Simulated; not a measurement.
# NiSnF6, RPBE: a self-consistent calculation at fixed positions

Program: an electronic-structure code (development build), plane waves with its own PAW datasets. The cell matches entry 1537436 of the Crystallography Open Database, at 1.033 times its volume per atom.

## Input

Lengths are in Å, energies in eV and positions fractional. Keys for the starting density, mixing and convergence are left out.

```yaml
crystal:
  lattice:
    - [2.604236, 4.510665, 0.0]
    - [-2.604236, 4.510665, 0.0]
    - [-2.604236, 1.503552, 4.637955]
  atoms:
    - { symbol: Ni, position: [0.5, 0.0, 0.5] }
    - { symbol: Sn, position: [0.0, 0.0, 0.0] }
    - { symbol: F, position: [0.421, 0.56, 0.249] }
    - { symbol: F, position: [0.019, 0.172, 0.249] }
    - { symbol: F, position: [0.809, 0.77, 0.249] }
    - { symbol: F, position: [0.579, 0.44, 0.751] }
    - { symbol: F, position: [0.981, 0.828, 0.751] }
    - { symbol: F, position: [0.191, 0.23, 0.751] }
kpoints:
  mp_grid: { grid: [4, 5, 4], shift: [0.5, 0.5, 0.5] }
magnetization:
  spin_polarized: false
scf:
  occupations: { method: fermi_dirac }
  lower_state_search: "off"
hamiltonian:
  pseudopotentials: { kind: paw }
  xc: rpbe
basis:
  ecutwfc: 420
```

## Result

- Free energy: -16737.9053 eV per cell, -2092.2382 eV per atom (its zero depends on the PAW datasets)
- Energy extrapolated to zero smearing: -16737.7498 eV per cell
- Valence electrons: 74
- k-points at the start of the run: 40
- Spin: not polarised

Electrons near each atom are the smooth valence density's integral over a sphere (radii in Å: Ni 1.38, Sn 1.40, F 0.96). The spheres may overlap, only waves up to 11 Å⁻¹ are summed, and the values aren't ionic charges.

| Atom | Electrons |
|---|---|
| Ni 1 | 16.51 |
| Sn 2 | 12.84 |
| F 3 | 6.69 |
| F 4 | 6.70 |
| F 5 | 6.70 |
| F 6 | 6.69 |
| F 7 | 6.70 |
| F 8 | 6.70 |

Long-wave Fourier components of the smooth valence density, as its integral over the cell times exp(-iG·r), in electrons:

| h k l | d, Å | Re | Im |
|---|---|---|---|
| 0 0 1 | 4.638 | -4.76 | 0.00 |
| 1 0 0 | 4.291 | 0.89 | 0.00 |
| 0 1 1 | 4.291 | 0.89 | 0.00 |
| 1 1 0 | 4.291 | 0.89 | 0.00 |
| 0 1 0 | 3.785 | 19.9 | 0.00 |
| 1 0 -1 | 3.785 | 19.9 | 0.00 |
| 1 1 1 | 3.785 | 19.9 | 0.00 |
| 0 1 2 | 2.755 | 23.9 | 0.00 |
| 1 0 1 | 2.755 | 23.9 | 0.00 |
| 1 1 -1 | 2.755 | 23.9 | 0.00 |
| 1 -1 -1 | 2.604 | 6.31 | 0.00 |
| 2 1 0 | 2.604 | 6.31 | 0.00 |
| 1 2 1 | 2.604 | 6.31 | 0.00 |
| 0 1 -1 | 2.368 | -9.92 | 0.00 |

This state isn't known to be the ground state.
